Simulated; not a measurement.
# Cl2Si6Pr4, PBE: a self-consistent calculation at fixed positions

Program: an electronic-structure code (development build), plane waves with its own PAW datasets. The cell is disordered. It was generated, and needn't be a real material.

## Input

Lengths are in Å, energies in eV and positions fractional. Keys for the starting density, mixing and convergence are left out.

```yaml
crystal:
  lattice:
    - [5.946295, -0.138156, 0.51876]
    - [-0.856132, 7.686728, -0.502029]
    - [0.115681, -0.046296, 5.808313]
  atoms:
    - { symbol: Cl, position: [0.35708, 0.196009, 0.375303] }
    - { symbol: Cl, position: [0.036777, 0.268322, 0.253759] }
    - { symbol: Si, position: [0.682572, 0.17046, 0.137596] }
    - { symbol: Si, position: [0.724508, 0.801139, 0.526616] }
    - { symbol: Si, position: [0.495556, 0.819558, 0.893615] }
    - { symbol: Si, position: [0.432117, 0.476678, 0.542153] }
    - { symbol: Si, position: [0.324413, 0.077342, 0.996367] }
    - { symbol: Si, position: [0.855873, 0.4515, 0.531006] }
    - { symbol: Pr, position: [0.273873, 0.821064, 0.385466] }
    - { symbol: Pr, position: [0.440888, 0.459273, 0.039045] }
    - { symbol: Pr, position: [0.969282, 0.130137, 0.705403] }
    - { symbol: Pr, position: [0.961583, 0.714384, 0.910332] }
kpoints:
  mp_grid: { grid: [3, 3, 3], shift: [0.0, 0.0, 0.5] }
magnetization:
  spin_polarized: false
scf:
  occupations: { method: fermi_dirac }
  lower_state_search: "off"
hamiltonian:
  pseudopotentials: { kind: paw }
  xc: pbe
basis:
  ecutwfc: 420
```

## Result

- Free energy: -33708.4840 eV per cell, -2809.0403 eV per atom (its zero depends on the PAW datasets)
- Energy extrapolated to zero smearing: -33707.6679 eV per cell
- Valence electrons: 90
- k-points at the start of the run: 14
- Spin: not polarised

Electrons near each atom are the smooth valence density's integral over a sphere (radii in Å: Cl 1.28, Si 1.40, Pr 1.40). The spheres may overlap, only waves up to 11 Å⁻¹ are summed, and the values aren't ionic charges.

| Atom | Electrons |
|---|---|
| Cl 1 | 6.61 |
| Cl 2 | 6.52 |
| Si 3 | 3.48 |
| Si 4 | 3.27 |
| Si 5 | 3.41 |
| Si 6 | 3.30 |
| Si 7 | 3.60 |
| Si 8 | 3.21 |
| Pr 9 | 10.50 |
| Pr 10 | 10.57 |
| Pr 11 | 10.53 |
| Pr 12 | 10.50 |

Long-wave Fourier components of the smooth valence density, as its integral over the cell times exp(-iG·r), in electrons:

| h k l | d, Å | Re | Im |
|---|---|---|---|
| 0 1 0 | 7.662 | 1.09 | -1.79 |
| 1 0 0 | 5.885 | 4.00 | -11.2 |
| 0 0 1 | 5.766 | 2.29 | -2.24 |
| 1 -1 0 | 4.995 | 7.97 | -1.85 |
| 0 1 -1 | 4.748 | -2.84 | -0.18 |
| 0 1 1 | 4.478 | -13.2 | 4.87 |
| 1 1 0 | 4.396 | 8.14 | -2.34 |
| 1 0 1 | 4.336 | -13.9 | 14.9 |
| 1 -1 1 | 4.028 | 3.97 | 2.25 |
| 1 0 -1 | 3.931 | 8.49 | -7.00 |
| 0 2 0 | 3.831 | -12.6 | -1.80 |
| 1 -1 -1 | 3.565 | 8.05 | -8.89 |
| 1 1 1 | 3.561 | -2.54 | 13.0 |
| 1 1 -1 | 3.433 | 1.67 | 9.41 |

This state isn't known to be the ground state.
